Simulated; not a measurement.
# O2ClTi2, r2SCAN: a self-consistent calculation at fixed positions

Program: an electronic-structure code (development build), plane waves with its own PAW datasets. The cell is a crystal's, with a point defect. It was generated, and needn't be a real material.

## Input

Lengths are in Å, energies in eV and positions fractional. Keys for the starting density, mixing and convergence are left out.

```yaml
crystal:
  lattice:
    - [3.728146, 0.002657, -0.003189]
    - [0.002358, 3.33362, 0.010626]
    - [-0.006777, 0.025434, 7.971809]
  atoms:
    - { symbol: O, position: [0.770537, 0.734956, 0.94188] }
    - { symbol: O, position: [0.251698, 0.235029, 0.056812] }
    - { symbol: Cl, position: [0.257143, 0.258011, 0.663437] }
    - { symbol: Ti, position: [0.252105, 0.756779, 0.875805] }
    - { symbol: Ti, position: [0.750396, 0.271103, 0.117242] }
kpoints:
  mp_grid: { grid: [5, 5, 3], shift: [0.5, 0.5, 0.5] }
magnetization:
  spin_polarized: false
scf:
  occupations: { method: fermi_dirac }
  lower_state_search: "off"
hamiltonian:
  pseudopotentials: { kind: paw }
  xc: r2scan
basis:
  ecutwfc: 500
```

## Result

- Free energy: -7235.0878 eV per cell, -1447.0176 eV per atom (its zero depends on the PAW datasets)
- Energy extrapolated to zero smearing: -7234.9987 eV per cell
- Valence electrons: 43
- k-points at the start of the run: 38
- Spin: not polarised

Electrons near each atom are the smooth valence density's integral over a sphere (radii in Å: O 0.95, Cl 1.28, Ti 1.40). The spheres may overlap, only waves up to 11 Å⁻¹ are summed, and the values aren't ionic charges.

| Atom | Electrons |
|---|---|
| O 1 | 5.81 |
| O 2 | 5.81 |
| Cl 3 | 6.30 |
| Ti 4 | 11.41 |
| Ti 5 | 11.19 |

Long-wave Fourier components of the smooth valence density, as its integral over the cell times exp(-iG·r), in electrons:

| h k l | d, Å | Re | Im |
|---|---|---|---|
| 0 0 1 | 7.972 | 23.3 | 5.82 |
| 0 0 2 | 3.986 | 6.46 | -4.13 |
| 1 0 0 | 3.728 | 0.32 | -4.51 |
| 1 0 -1 | 3.379 | -10.3 | 2.27 |
| 1 0 1 | 3.375 | 11.5 | 2.28 |
| 0 1 0 | 3.334 | -0.92 | -3.78 |
| 0 1 1 | 3.083 | -10.4 | 2.08 |
| 0 1 -1 | 3.068 | 9.54 | 1.23 |
| 1 0 -2 | 2.725 | -4.79 | 1.58 |
| 1 0 2 | 2.720 | 5.65 | 2.41 |
| 0 0 3 | 2.657 | -1.73 | -0.49 |
| 0 1 2 | 2.565 | -20.2 | 1.28 |
| 0 1 -2 | 2.549 | 20.1 | -0.13 |
| 1 1 0 | 2.487 | 1.86 | -1.14 |

This state isn't known to be the ground state.
